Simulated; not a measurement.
# Hg2S4Sn, PBE: a self-consistent calculation at fixed positions

Program: an electronic-structure code (development build), plane waves with its own PAW datasets. The cell is a known structure type with other elements put in, then strained and with its atoms displaced. It was generated, and needn't be a real material.

## Input

Lengths are in Å, energies in eV and positions fractional. Keys for the starting density, mixing and convergence are left out.

```yaml
crystal:
  lattice:
    - [-0.028251, 5.567899, 0.001453]
    - [5.56952, -0.028251, 0.002862]
    - [2.767772, 2.768371, -5.570241]
  atoms:
    - { symbol: Hg, position: [0.461109, 0.451087, 0.038082] }
    - { symbol: Hg, position: [0.258475, 0.736255, 0.535715] }
    - { symbol: S, position: [0.858662, 0.28945, 0.81519] }
    - { symbol: S, position: [0.63437, 0.660137, 0.218965] }
    - { symbol: S, position: [0.304544, 0.898185, 0.809976] }
    - { symbol: S, position: [0.007221, 0.07529, 0.279081] }
    - { symbol: Sn, position: [0.711487, 0.208963, 0.528469] }
kpoints:
  mp_grid: { grid: [4, 4, 3], shift: [0.0, 0.0, 0.5] }
magnetization:
  spin_polarized: false
scf:
  occupations: { method: fermi_dirac }
  lower_state_search: "off"
hamiltonian:
  pseudopotentials: { kind: paw }
  xc: pbe
basis:
  ecutwfc: 420
```

## Result

- Free energy: -37259.9915 eV per cell, -5322.8559 eV per atom (its zero depends on the PAW datasets)
- Energy extrapolated to zero smearing: -37259.9913 eV per cell
- Valence electrons: 78
- k-points at the start of the run: 26
- Spin: not polarised

Electrons near each atom are the smooth valence density's integral over a sphere (radii in Å: Hg 1.40, S 1.32, Sn 1.40). The spheres may overlap, only waves up to 11 Å⁻¹ are summed, and the values aren't ionic charges.

| Atom | Electrons |
|---|---|
| Hg 1 | 18.59 |
| Hg 2 | 18.56 |
| S 3 | 5.19 |
| S 4 | 5.24 |
| S 5 | 5.33 |
| S 6 | 5.36 |
| Sn 7 | 12.40 |

Long-wave Fourier components of the smooth valence density, as its integral over the cell times exp(-iG·r), in electrons:

| h k l | d, Å | Re | Im |
|---|---|---|---|
| 0 0 1 | 5.572 | -7.67 | 1.24 |
| 0 1 0 | 4.984 | -10.3 | 0.90 |
| 1 0 0 | 4.982 | -16.7 | -7.41 |
| 0 1 1 | 4.980 | -16.7 | -5.44 |
| 1 0 1 | 4.980 | -8.33 | 5.08 |
| 1 -1 0 | 3.958 | -9.02 | 2.99 |
| 1 1 1 | 3.918 | -8.40 | 2.37 |
| 1 -1 1 | 3.227 | 33.6 | -20.8 |
| 1 -1 -1 | 3.226 | 30.6 | 14.8 |
| 1 1 0 | 3.207 | 36.2 | 2.02 |
| 1 1 2 | 3.203 | 33.2 | 7.55 |
| 0 1 -1 | 3.092 | -12.6 | -11.6 |
| 1 0 -1 | 3.091 | -13.0 | -0.31 |
| 1 0 2 | 3.089 | -18.0 | 0.93 |

This state isn't known to be the ground state.
